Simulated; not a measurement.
# Pt3In3Y3, PBE: a self-consistent calculation at fixed positions

Program: an electronic-structure code (development build), plane waves with its own PAW datasets. The cell is a known structure type with other elements put in, then strained and with its atoms displaced. It was generated, and needn't be a real material.

## Input

Lengths are in Å, energies in eV and positions fractional. Keys for the starting density, mixing and convergence are left out.

```yaml
crystal:
  lattice:
    - [3.769429, 6.430938, -0.0118]
    - [-3.861738, 6.484233, -0.037911]
    - [0.013506, -0.014845, 3.859618]
  atoms:
    - { symbol: Pt, position: [0.983421, 0.979752, 0.398999] }
    - { symbol: In, position: [0.235322, 0.710678, 0.966454] }
    - { symbol: In, position: [0.750959, 0.980916, 0.04092] }
    - { symbol: In, position: [0.02207, 0.233342, 0.924293] }
    - { symbol: "Y", position: [0.584911, 0.399932, 0.403765] }
    - { symbol: "Y", position: [0.420749, 0.000466, 0.547347] }
    - { symbol: "Y", position: [0.006754, 0.558421, 0.499515] }
    - { symbol: Pt, position: [0.361721, 0.31481, 0.993105] }
    - { symbol: Pt, position: [0.649868, 0.701781, 0.079686] }
kpoints:
  mp_grid: { grid: [3, 3, 5], shift: [0.5, 0.5, 0.0] }
magnetization:
  spin_polarized: false
scf:
  occupations: { method: fermi_dirac }
  lower_state_search: "off"
hamiltonian:
  pseudopotentials: { kind: paw }
  xc: pbe
basis:
  ecutwfc: 420
```

## Result

- Free energy: -65913.9785 eV per cell, -7323.7754 eV per atom (its zero depends on the PAW datasets)
- Energy extrapolated to zero smearing: -65913.8768 eV per cell
- Valence electrons: 126
- k-points at the start of the run: 23
- Spin: not polarised

Electrons near each atom are the smooth valence density's integral over a sphere (radii in Å: Pt 1.40, In 1.40, Y 1.40). The spheres may overlap, only waves up to 11 Å⁻¹ are summed, and the values aren't ionic charges.

| Atom | Electrons |
|---|---|
| Pt 1 | 17.33 |
| In 2 | 11.69 |
| In 3 | 12.12 |
| In 4 | 11.62 |
| Y 5 | 9.01 |
| Y 6 | 9.01 |
| Y 7 | 8.94 |
| Pt 8 | 17.20 |
| Pt 9 | 17.11 |

Long-wave Fourier components of the smooth valence density, as the integral over the cell of the density times exp(-iG·r), in electrons:

| h k l | d, Å | Re | Im |
|---|---|---|---|
| 0 1 0 | 6.610 | 7.76 | 1.59 |
| 1 0 0 | 6.529 | 1.75 | 0.79 |
| 1 1 0 | 6.457 | 0.63 | 9.04 |
| 0 0 1 | 3.860 | 21.4 | -11.8 |
| 1 -1 0 | 3.815 | 22.9 | 7.87 |
| 1 2 0 | 3.772 | 15.3 | 4.48 |
| 2 1 0 | 3.727 | 22.7 | -5.75 |
| 0 1 -1 | 3.347 | -14.2 | 3.28 |
| 1 0 1 | 3.325 | 0.52 | -0.99 |
| 1 1 -1 | 3.324 | -11.9 | 10.0 |
| 1 0 -1 | 3.320 | -24.7 | -3.46 |
| 0 1 1 | 3.319 | 0.38 | -3.16 |
| 0 2 0 | 3.305 | -1.78 | 2.85 |
| 1 1 1 | 3.302 | -5.90 | -3.59 |

This state isn't known to be the ground state.
